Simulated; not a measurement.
# N2O4Sm2, PBE +U: a self-consistent calculation at fixed positions

Program: an electronic-structure code (development build), plane waves with its own PAW datasets. The cell is a known structure type with other elements put in, at an estimated volume. It was generated, and needn't be a real material.

## Input

Lengths are in Å, energies in eV and positions fractional. Keys for the starting density, mixing and convergence are left out.

```yaml
crystal:
  lattice:
    - [-3.82207029, 5.93249934, 5.64075436]
    - [3.8220693, 0.0, 0.0]
    - [1.91103515, 2.96624967, -2.82037718]
  atoms:
    - { symbol: "N", position: [0.03445, 0.0, 0.0689] }
    - { symbol: "N", position: [0.53445, 0.0, 0.0689] }
    - { symbol: O, position: [0.0731, 0.1951, 0.756] }
    - { symbol: O, position: [0.5731, 0.1951, 0.756] }
    - { symbol: O, position: [0.378, 0.8049, 0.1462] }
    - { symbol: O, position: [0.878, 0.8049, 0.1462] }
    - { symbol: Sm, position: [0.2684, 0.0, 0.5368] }
    - { symbol: Sm, position: [0.7684, 0.0, 0.5368] }
kpoints:
  mp_grid: { grid: [3, 6, 5], shift: [0.5, 0.5, 0.5] }
magnetization:
  spin_polarized: true
scf:
  occupations: { method: cold, width: 0.1232 }
hamiltonian:
  pseudopotentials: { kind: paw }
  xc: pbe
  hubbard:
    projectors: all-electron-ortho-atomic
    sites:
      - { species: Sm, l: f, u_eff: 6.45 }
      - { species: O, l: p, u_eff: 1.48 }
basis:
  ecutwfc: 420
```

## Result

- Free energy: -19522.9119 eV per cell, -2440.3640 eV per atom (its zero depends on the PAW datasets)
- Energy extrapolated to zero smearing: -19522.9119 eV per cell
- Valence electrons: 66
- k-points at the start of the run: 45 (the crystal's symmetry wasn't imposed)
- Spin: collinear
- Total spin moment of the cell: about 0.0 μB

Electrons near each atom are the smooth valence density's integral over a sphere (radii in Å: N 1.02, O 0.95, Sm 1.40). The spheres may overlap, only waves up to 11 Å⁻¹ are summed, and the values aren't ionic charges. The spin moments are the program's own, from other spheres that don't overlap.

| Atom | Electrons | Spin moment, μB |
|---|---|---|
| N 1 | 5.77 | 0.30 |
| N 2 | 5.77 | -0.30 |
| O 3 | 5.96 | 0.09 |
| O 4 | 5.96 | -0.09 |
| O 5 | 5.96 | -0.07 |
| O 6 | 5.96 | 0.07 |
| Sm 7 | 13.78 | -5.80 |
| Sm 8 | 13.78 | 5.80 |

Long-wave Fourier components of the smooth valence density, as its integral over the cell times exp(-iG·r), in electrons:

| h k l | d, Å | Re | Im |
|---|---|---|---|
| 0 0 1 | 4.088 | -8.22 | 3.70 |
| 2 0 0 | 4.088 | -8.23 | 3.70 |
| 0 1 1 | 3.213 | 5.27 | 7.05 |
| 2 -1 0 | 3.213 | 5.27 | 7.05 |
| 2 -1 -1 | 3.164 | 31.6 | 0.00 |
| 0 1 0 | 3.164 | 31.6 | 0.00 |
| 2 0 1 | 2.966 | 33.8 | -2.67 |
| 2 0 -1 | 2.820 | 9.53 | 0.00 |
| 0 1 2 | 2.164 | 16.7 | -6.32 |
| 4 -1 0 | 2.164 | 16.8 | -6.32 |
| 2 1 1 | 2.164 | 16.8 | -6.32 |
| 2 -1 1 | 2.164 | 16.7 | -6.32 |
| 2 -1 -2 | 2.120 | -17.4 | 2.43 |
| 4 -1 -1 | 2.120 | -17.4 | -2.43 |

This state isn't known to be the ground state. An open f shell has many self-consistent states, and a run often ends in a higher one.
